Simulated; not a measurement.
# FeK3S8, BLYP: a self-consistent calculation at fixed positions

Program: an electronic-structure code (development build), plane waves with its own PAW datasets. The cell is a known structure type with other elements put in, at an estimated volume. It was generated, and needn't be a real material.

## Input

Lengths are in Å, energies in eV and positions fractional. Keys for the starting density, mixing and convergence are left out.

```yaml
crystal:
  lattice:
    - [-3.91950889, 3.91950889, 4.43453657]
    - [3.91950889, -3.91950889, 4.43453657]
    - [3.91950889, 3.91950889, -4.43453657]
  atoms:
    - { symbol: Fe, position: [0.0, 0.0, 0.0] }
    - { symbol: K, position: [0.5, 0.5, 0.0] }
    - { symbol: K, position: [0.75, 0.25, 0.5] }
    - { symbol: K, position: [0.25, 0.75, 0.5] }
    - { symbol: S, position: [0.31733, 0.31733, 0.26966] }
    - { symbol: S, position: [0.68267, 0.95233, 0.0] }
    - { symbol: S, position: [0.04767, 0.04767, 0.73034] }
    - { symbol: S, position: [0.95233, 0.68267, 0.0] }
    - { symbol: S, position: [0.21971, 0.21971, 0.41322] }
    - { symbol: S, position: [0.78029, 0.19351, 0.0] }
    - { symbol: S, position: [0.80649, 0.80649, 0.58678] }
    - { symbol: S, position: [0.19351, 0.78029, 0.0] }
kpoints:
  mp_grid: { grid: [3, 3, 3], shift: [0.0, 0.0, 0.0] }
magnetization:
  spin_polarized: false
scf:
  occupations: { method: fermi_dirac, width: 0.0145 }
  lower_state_search: "off"
hamiltonian:
  pseudopotentials: { kind: paw }
  xc: blyp
basis:
  ecutwfc: 420
```

## Result

- Free energy: -16368.8111 eV per cell, -1364.0676 eV per atom (its zero depends on the PAW datasets)
- Energy extrapolated to zero smearing: -16368.8094 eV per cell
- Valence electrons: 91
- k-points at the start of the run: 6
- Spin: not polarised

Electrons near each atom are the smooth valence density's integral over a sphere (radii in Å: Fe 1.40, K 1.40, S 1.32). The spheres may overlap, only waves up to 11 Å⁻¹ are summed, and the values aren't ionic charges.

| Atom | Electrons |
|---|---|
| Fe 1 | 16.83 |
| K 2 | 7.84 |
| K 3 | 7.86 |
| K 4 | 7.86 |
| S 5 | 6.14 |
| S 6 | 6.14 |
| S 7 | 6.14 |
| S 8 | 6.14 |
| S 9 | 6.08 |
| S 10 | 6.08 |
| S 11 | 6.08 |
| S 12 | 6.08 |

Long-wave Fourier components of the smooth valence density, as its integral over the cell times exp(-iG·r), in electrons:

| h k l | d, Å | Re | Im |
|---|---|---|---|
| 1 0 -1 | 5.874 | 17.6 | 0.00 |
| 0 1 0 | 5.874 | 17.6 | 0.00 |
| 0 1 -1 | 5.874 | 17.6 | 0.00 |
| 1 0 0 | 5.874 | 17.6 | 0.00 |
| 0 0 1 | 5.543 | 16.5 | 0.00 |
| 1 -1 0 | 5.543 | 16.5 | 0.00 |
| 1 1 -1 | 4.434 | 12.3 | 0.00 |
| 1 -1 1 | 3.920 | 16.9 | 0.00 |
| 1 -1 -1 | 3.920 | 16.9 | 0.00 |
| 0 2 -1 | 3.463 | 26.4 | -7.31 |
| 1 1 0 | 3.463 | 26.4 | 7.31 |
| 1 1 -2 | 3.463 | 26.4 | 7.31 |
| 2 0 -1 | 3.463 | 26.4 | -7.31 |
| 2 -1 0 | 3.260 | 3.38 | -8.60 |

This state isn't known to be the ground state.
